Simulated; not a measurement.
# S, r2SCAN: a self-consistent calculation at fixed positions

Program: an electronic-structure code (development build), plane waves with its own PAW datasets. The cell is a known structure type with other elements put in, then strained and with its atoms displaced. It was generated, and needn't be a real material.

## Input

Lengths are in Å, energies in eV and positions fractional. Keys for the starting density, mixing and convergence are left out.

```yaml
crystal:
  lattice:
    - [-1.811016, 1.81575, 1.701809]
    - [1.893093, -1.832137, 1.800272]
    - [1.805251, 1.826372, -1.718195]
  atoms:
    - { symbol: S, position: [0.116472, 0.027943, 0.059582] }
kpoints:
  mp_grid: { grid: [7, 7, 7], shift: [0.5, 0.0, 0.5] }
magnetization:
  spin_polarized: false
scf:
  occupations: { method: fermi_dirac, width: 0.0237 }
  lower_state_search: "off"
hamiltonian:
  pseudopotentials: { kind: paw }
  xc: r2scan
basis:
  ecutwfc: 500
```

## Result

- Free energy: -904.0864 eV per cell, -904.0864 eV per atom (its zero depends on the PAW datasets)
- Energy extrapolated to zero smearing: -904.0855 eV per cell
- Valence electrons: 6
- k-points at the start of the run: 172
- Spin: not polarised

Electrons near each atom are the smooth valence density's integral over a sphere (radii in Å: S 1.32). The spheres may overlap, only waves up to 11 Å⁻¹ are summed, and the values aren't ionic charges.

| Atom | Electrons |
|---|---|
| S 1 | 4.71 |

Long-wave Fourier components of the smooth valence density, as its integral over the cell times exp(-iG·r), in electrons:

| h k l | d, Å | Re | Im |
|---|---|---|---|
| 0 1 0 | 2.601 | 1.80 | -0.32 |
| 1 -1 0 | 2.598 | 1.53 | -0.95 |
| 0 0 1 | 2.590 | 1.67 | -0.66 |
| 0 1 -1 | 2.535 | 1.67 | 0.34 |
| 1 0 0 | 2.512 | 1.24 | -1.11 |
| 1 0 -1 | 2.485 | 1.51 | -0.56 |
| 1 -1 -1 | 1.848 | 0.47 | -0.09 |
| 1 -1 1 | 1.821 | 0.26 | -0.34 |
| 1 1 -1 | 1.750 | 0.27 | -0.16 |
| 1 -2 0 | 1.519 | 0.05 | -0.02 |
| 0 1 1 | 1.511 | 0.04 | -0.03 |
| 1 -2 1 | 1.498 | 0.02 | -0.01 |
| 1 1 -2 | 1.433 | -0.04 | 0.01 |
| 2 0 -1 | 1.426 | -0.02 | 0.04 |

This state isn't known to be the ground state.
